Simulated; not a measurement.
# CH4, BLYP: a self-consistent calculation at fixed positions

Program: an electronic-structure code (development build), plane waves with its own PAW datasets. The system is an isolated atom, molecule or cluster in a periodic box.

## Input

Lengths are in Å, energies in eV and positions fractional. Keys for the starting density, mixing and convergence are left out.

```yaml
crystal:
  lattice:
    - [9.207956, 0.0, 0.0]
    - [0.0, 9.174945, 0.0]
    - [0.0, 0.0, 8.982797]
  atoms:
    - { symbol: C, position: [0.50646962, 0.515146729, 0.490145357] }
    - { symbol: H, position: [0.411666626, 0.496510844, 0.424285849] }
    - { symbol: H, position: [0.588333374, 0.561127185, 0.421985287] }
    - { symbol: H, position: [0.546963745, 0.413147768, 0.534401133] }
    - { symbol: H, position: [0.478341873, 0.586852232, 0.578014713] }
kpoints:
  mp_grid: { grid: [1, 1, 1], shift: [0.0, 0.0, 0.0] }
magnetization:
  spin_polarized: false
scf:
  occupations: { method: gaussian, width: 0.0375 }
  lower_state_search: "off"
hamiltonian:
  pseudopotentials: { kind: paw }
  xc: blyp
basis:
  ecutwfc: 420
```

## Result

- Free energy: -316.6913 eV per cell, -63.3383 eV per atom (its zero depends on the PAW datasets)
- Energy extrapolated to zero smearing: -316.6913 eV per cell
- Valence electrons: 8
- k-points at the start of the run: 1
- Spin: not polarised

Electrons near each atom are the smooth valence density's integral over a sphere (radii in Å: C 1.06, H 0.66). The spheres may overlap, only waves up to 11 Å⁻¹ are summed, and the values aren't ionic charges.

| Atom | Electrons |
|---|---|
| C 1 | 4.69 |
| H 2 | 0.90 |
| H 3 | 0.91 |
| H 4 | 0.88 |
| H 5 | 0.91 |

Long-wave Fourier components of the smooth valence density, as its integral over the cell times exp(-iG·r), in electrons:

| h k l | d, Å | Re | Im |
|---|---|---|---|
| 1 0 0 | 9.208 | -7.27 | 0.30 |
| 0 1 0 | 9.175 | -7.24 | 0.69 |
| 0 0 1 | 8.983 | -7.23 | -0.46 |
| 1 1 0 | 6.499 | 6.57 | -0.86 |
| 1 -1 0 | 6.499 | 6.59 | 0.39 |
| 1 0 1 | 6.430 | 6.60 | 0.05 |
| 1 0 -1 | 6.430 | 6.57 | -0.63 |
| 0 1 1 | 6.419 | 6.60 | -0.09 |
| 0 1 -1 | 6.419 | 6.50 | -1.07 |
| 1 1 1 | 5.266 | -6.01 | 0.51 |
| 1 1 -1 | 5.266 | -5.95 | 1.00 |
| 1 -1 1 | 5.266 | -5.94 | -0.80 |
| 1 -1 -1 | 5.266 | -6.00 | 0.20 |
| 2 0 0 | 4.604 | 5.47 | -0.50 |

This state isn't known to be the ground state.
